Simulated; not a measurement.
# Lu6Si6Al3, a composed functional: a self-consistent calculation at fixed positions

Program: an electronic-structure code (development build), plane waves with its own PAW datasets. The cell is a slab in vacuum. It was generated, and needn't be a real material.

## Input

Lengths are in Å, energies in eV and positions fractional. Keys for the starting density, mixing and convergence are left out.

```yaml
crystal:
  lattice:
    - [5.53927, 0.0, 0.0]
    - [1.461843, -3.61477, 0.0]
    - [0.0, 0.0, 29.08091252]
  atoms:
    - { symbol: Lu, position: [0.800936, 0.844012, 0.29418541] }
    - { symbol: Lu, position: [0.154231, 0.155339, 0.44659337] }
    - { symbol: Lu, position: [0.56495, 0.601345, 0.61023179] }
    - { symbol: Lu, position: [0.604058, 0.461741, 0.38442014] }
    - { symbol: Lu, position: [0.018703, 0.856836, 0.54515259] }
    - { symbol: Lu, position: [0.347523, 0.213207, 0.70705187] }
    - { symbol: Si, position: [0.999316, 0.829678, 0.37343825] }
    - { symbol: Si, position: [0.389434, 0.135048, 0.54799603] }
    - { symbol: Si, position: [0.760337, 0.44914, 0.70771206] }
    - { symbol: Si, position: [0.368153, 0.666156, 0.29228794] }
    - { symbol: Si, position: [0.806315, 0.916703, 0.44512653] }
    - { symbol: Si, position: [0.14275, 0.320175, 0.6188658] }
    - { symbol: Al, position: [0.223422, 0.103704, 0.3341447] }
    - { symbol: Al, position: [0.556303, 0.5805, 0.50465898] }
    - { symbol: Al, position: [0.939139, 0.907208, 0.66659387] }
kpoints:
  mp_grid: { grid: [4, 5, 1], shift: [0.0, 0.5, 0.0] }
magnetization:
  spin_polarized: false
scf:
  occupations: { method: methfessel_paxton, width: 0.0744 }
  lower_state_search: "off"
hamiltonian:
  pseudopotentials: { kind: paw }
  xc:
    exchange: { pbe: { weight: 1.0, kappa: 0.625, mu: 0.1905 } }
    correlation: pbe
efield:
  axis: 3
  dipole_correction: true
basis:
  ecutwfc: 420
```

## Result

- Free energy: -93501.2712 eV per cell, -6233.4181 eV per atom (its zero depends on the PAW datasets)
- Energy extrapolated to zero smearing: -93501.2714 eV per cell
- Valence electrons: 183
- k-points at the start of the run: 11
- Spin: not polarised

Electrons near each atom are the smooth valence density's integral over a sphere (radii in Å: Lu 1.40, Si 1.40, Al 1.40). The spheres may overlap, only waves up to 11 Å⁻¹ are summed, and the values aren't ionic charges.

| Atom | Electrons |
|---|---|
| Lu 1 | 22.95 |
| Lu 2 | 23.07 |
| Lu 3 | 22.99 |
| Lu 4 | 23.04 |
| Lu 5 | 23.00 |
| Lu 6 | 22.87 |
| Si 7 | 3.84 |
| Si 8 | 3.71 |
| Si 9 | 3.38 |
| Si 10 | 3.54 |
| Si 11 | 3.67 |
| Si 12 | 3.53 |
| Al 13 | 2.68 |
| Al 14 | 2.18 |
| Al 15 | 2.30 |

Long-wave Fourier components of the smooth valence density, as its integral over the cell times exp(-iG·r), in electrons:

| h k l | d, Å | Re | Im |
|---|---|---|---|
| 0 0 1 | 29.081 | -120 | -2.02 |
| 0 0 2 | 14.540 | 5.22 | 2.77 |
| 0 0 3 | 9.694 | 40.2 | -1.08 |
| 0 0 4 | 7.270 | -9.60 | -2.46 |
| 0 0 5 | 5.816 | -8.72 | 5.03 |
| 1 0 0 | 5.135 | -7.05 | 3.15 |
| 1 0 1 | 5.057 | 26.9 | -13.7 |
| 1 0 -1 | 5.057 | -33.9 | 18.6 |
| 0 0 6 | 4.847 | -24.3 | -4.47 |
| 1 0 2 | 4.842 | 9.68 | -5.06 |
| 1 0 -2 | 4.842 | 39.2 | -23.2 |
| 1 0 3 | 4.538 | -63.6 | 32.8 |
| 1 0 -3 | 4.538 | -10.4 | 11.1 |
| 1 0 4 | 4.194 | 72.3 | -36.4 |

This state isn't known to be the ground state.
